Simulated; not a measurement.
# S4Ag4, Hartree-Fock: a self-consistent calculation at fixed positions

Program: an electronic-structure code (development build), plane waves with its own PAW datasets. The cell is a known structure type with other elements put in, then strained and with its atoms displaced. It was generated, and needn't be a real material.

## Input

Lengths are in Å, energies in eV and positions fractional. Keys for the starting density, mixing and convergence are left out.

```yaml
crystal:
  lattice:
    - [-0.012971, 3.472297, 0.002418]
    - [5.818138, -1.757595, 0.016071]
    - [1.804273, -0.012125, -7.711492]
  atoms:
    - { symbol: S, position: [0.293219, 0.658208, 0.307381] }
    - { symbol: S, position: [0.694359, 0.327528, 0.690148] }
    - { symbol: S, position: [0.396972, 0.769557, 0.75686] }
    - { symbol: S, position: [0.603, 0.213686, 0.270694] }
    - { symbol: Ag, position: [0.320707, 0.72248, 0.016784] }
    - { symbol: Ag, position: [0.635125, 0.278724, 0.000944] }
    - { symbol: Ag, position: [0.027424, 0.079886, 0.708838] }
    - { symbol: Ag, position: [0.961467, 0.917168, 0.30239] }
kpoints:
  mp_grid: { grid: [3, 2, 1], shift: [0, 0, 0] }
magnetization:
  spin_polarized: false
scf:
  occupations: { method: fermi_dirac }
hamiltonian:
  pseudopotentials: { kind: paw }
  xc: hf
total_charge: 1
basis:
  ecutwfc: 420
```

## Result

The hybrid ran on the mesh above. Its free energy and density were then corrected to a 5×3×3 mesh, by adding the change that a PBE run showed between the two meshes.

- Free energy: -33687.9532 eV per cell, -4210.9942 eV per atom (its zero depends on the PAW datasets)
- Valence electrons: 99
- k-points at the start of the run: 4
- Spin: not polarised

Electrons near each atom are the smooth valence density's integral over a sphere (radii in Å: S 1.32, Ag 1.40). The spheres may overlap, only waves up to 11 Å⁻¹ are summed, and the values aren't ionic charges.

| Atom | Electrons |
|---|---|
| S 1 | 5.44 |
| S 2 | 5.40 |
| S 3 | 5.54 |
| S 4 | 5.49 |
| Ag 5 | 18.61 |
| Ag 6 | 18.39 |
| Ag 7 | 18.40 |
| Ag 8 | 18.36 |

Long-wave Fourier components of the smooth valence density, as its integral over the cell times exp(-iG·r), in electrons:

| h k l | d, Å | Re | Im |
|---|---|---|---|
| 0 0 1 | 7.717 | 20.7 | -1.66 |
| 0 1 0 | 5.663 | 20.0 | 0.17 |
| 0 1 1 | 5.151 | 2.81 | 0.83 |
| 0 1 -1 | 4.143 | -25.6 | -0.46 |
| 0 0 2 | 3.858 | -7.47 | -0.35 |
| 0 1 2 | 3.586 | -32.2 | 1.94 |
| 1 -1 0 | 3.326 | -2.22 | -1.89 |
| 1 0 0 | 3.313 | 4.78 | -1.19 |
| 1 -1 -1 | 3.132 | -17.8 | -3.75 |
| 1 0 1 | 3.118 | -18.4 | -1.73 |
| 1 -1 1 | 2.982 | -30.0 | -0.90 |
| 1 0 -1 | 2.976 | -22.3 | -3.39 |
| 0 1 -2 | 2.900 | -14.7 | -1.78 |
| 0 2 1 | 2.875 | -11.7 | 0.86 |

This state isn't known to be the ground state.
